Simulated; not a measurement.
# Si4Er2Pd4, PBE: a self-consistent calculation at fixed positions

Program: an electronic-structure code (development build), plane waves with its own PAW datasets. The cell is strained, with displaced atoms. It was generated, and needn't be a real material.

## Input

Lengths are in Å, energies in eV and positions fractional. Keys for the starting density, mixing and convergence are left out.

```yaml
crystal:
  lattice:
    - [-2.037022, 2.062082, 4.94032]
    - [4.105958, -0.002992, 0.014423]
    - [2.031038, 6.182196, -4.941119]
  atoms:
    - { symbol: Si, position: [0.094512, 0.377328, 0.324476] }
    - { symbol: Si, position: [0.611354, 0.431909, 0.795608] }
    - { symbol: Si, position: [0.397184, 0.63564, 0.214078] }
    - { symbol: Si, position: [0.946668, 0.679401, 0.688367] }
    - { symbol: Er, position: [0.972919, 0.016306, 0.002188] }
    - { symbol: Er, position: [0.540948, 0.030981, 0.502512] }
    - { symbol: Pd, position: [0.130484, 0.262022, 0.626582] }
    - { symbol: Pd, position: [0.59401, 0.207972, 0.121868] }
    - { symbol: Pd, position: [0.452262, 0.809167, 0.883632] }
    - { symbol: Pd, position: [0.881129, 0.756274, 0.365159] }
kpoints:
  mp_grid: { grid: [4, 5, 3], shift: [0.5, 0.0, 0.5] }
magnetization:
  spin_polarized: false
scf:
  occupations: { method: fermi_dirac }
  lower_state_search: "off"
hamiltonian:
  pseudopotentials: { kind: paw }
  xc: pbe
basis:
  ecutwfc: 420
```

## Result

- Free energy: -54613.7126 eV per cell, -5461.3713 eV per atom (its zero depends on the PAW datasets)
- Energy extrapolated to zero smearing: -54613.1187 eV per cell
- Valence electrons: 132
- k-points at the start of the run: 30
- Spin: not polarised

Electrons near each atom are the smooth valence density's integral over a sphere (radii in Å: Si 1.40, Er 1.40, Pd 1.40). The spheres may overlap, only waves up to 11 Å⁻¹ are summed, and the values aren't ionic charges.

| Atom | Electrons |
|---|---|
| Si 1 | 3.97 |
| Si 2 | 3.83 |
| Si 3 | 3.87 |
| Si 4 | 3.84 |
| Er 5 | 20.04 |
| Er 6 | 20.04 |
| Pd 7 | 17.62 |
| Pd 8 | 17.52 |
| Pd 9 | 17.55 |
| Pd 10 | 17.56 |

Long-wave Fourier components of the smooth valence density, as the integral over the cell of the density times exp(-iG·r), in electrons:

| h k l | d, Å | Re | Im |
|---|---|---|---|
| 0 0 1 | 7.611 | 0.66 | -0.92 |
| 1 0 0 | 5.150 | -4.82 | 10.7 |
| 1 0 -1 | 4.948 | -20.7 | 4.55 |
| 0 0 2 | 3.805 | 27.6 | -0.74 |
| 1 0 1 | 3.805 | 17.5 | 0.39 |
| 0 1 0 | 3.802 | 35.9 | -4.33 |
| 1 -1 -1 | 3.783 | 27.4 | 2.96 |
| 0 1 1 | 3.615 | 8.52 | 1.74 |
| 1 -1 0 | 3.611 | -0.13 | 7.60 |
| 1 0 -2 | 3.568 | 4.40 | 6.99 |
| 0 1 -1 | 3.221 | 4.65 | 2.02 |
| 1 -1 -2 | 3.201 | -2.65 | 4.43 |
| 1 -1 1 | 2.911 | -13.4 | 4.29 |
| 0 1 2 | 2.907 | -11.8 | -4.16 |

This state isn't known to be the ground state. Spin polarisation was switched off, and a magnetic state may lie much lower.
